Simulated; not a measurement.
# SnSb, a composed functional: a self-consistent calculation at fixed positions

Program: an electronic-structure code (development build), plane waves with its own PAW datasets. The cell is a known structure type with other elements put in, at an estimated volume, with no exact symmetry. It was generated, and needn't be a real material.

## Input

Lengths are in Å, energies in eV and positions fractional. Keys for the starting density, mixing and convergence are left out.

```yaml
crystal:
  lattice:
    - [-0.01410311, 3.23977885, 3.23636001]
    - [3.2165168, -0.00604376, 3.22830066]
    - [3.21566536, 3.23086807, -0.00519232]
  atoms:
    - { symbol: Sn, position: [0.975461, 0.074679, 0.966327] }
    - { symbol: Sb, position: [0.312253, 0.254458, 0.151722] }
kpoints:
  mp_grid: { grid: [5, 5, 5], shift: [0.0, 0.0, 0.0] }
magnetization:
  spin_polarized: false
scf:
  occupations: { method: fermi_dirac }
  lower_state_search: "off"
hamiltonian:
  pseudopotentials: { kind: paw }
  xc: { exchange: r2scan, correlation: pbe }
basis:
  ecutwfc: 500
```

## Result

- Free energy: -12535.6326 eV per cell, -6267.8163 eV per atom (its zero depends on the PAW datasets)
- Energy extrapolated to zero smearing: -12535.6106 eV per cell
- Valence electrons: 29
- k-points at the start of the run: 63
- Spin: not polarised

Electrons near each atom are the smooth valence density's integral over a sphere (radii in Å: Sn 1.40, Sb 1.40). The spheres may overlap, only waves up to 11 Å⁻¹ are summed, and the values aren't ionic charges.

| Atom | Electrons |
|---|---|
| Sn 1 | 12.33 |
| Sb 2 | 13.25 |

Long-wave Fourier components of the smooth valence density, as its integral over the cell times exp(-iG·r), in electrons:

| h k l | d, Å | Re | Im |
|---|---|---|---|
| 1 0 0 | 3.744 | 5.47 | -8.18 |
| 0 1 0 | 3.732 | 8.22 | -14.7 |
| 0 0 1 | 3.730 | 15.3 | -6.46 |
| 1 1 1 | 3.722 | 7.46 | 9.25 |
| 1 0 1 | 3.238 | -1.11 | 0.98 |
| 1 1 0 | 3.235 | -0.38 | 1.16 |
| 0 1 1 | 3.223 | 0.53 | -7.38 |
| 1 -1 0 | 2.290 | 11.4 | 1.20 |
| 2 1 1 | 2.290 | 12.8 | -1.00 |
| 1 0 -1 | 2.288 | 9.82 | -6.12 |
| 0 1 -1 | 2.288 | 10.3 | -8.01 |
| 1 1 2 | 2.279 | 10.8 | 5.60 |
| 1 2 1 | 2.279 | 11.9 | -2.20 |
| 2 0 1 | 1.955 | 5.29 | 8.07 |

This state isn't known to be the ground state.
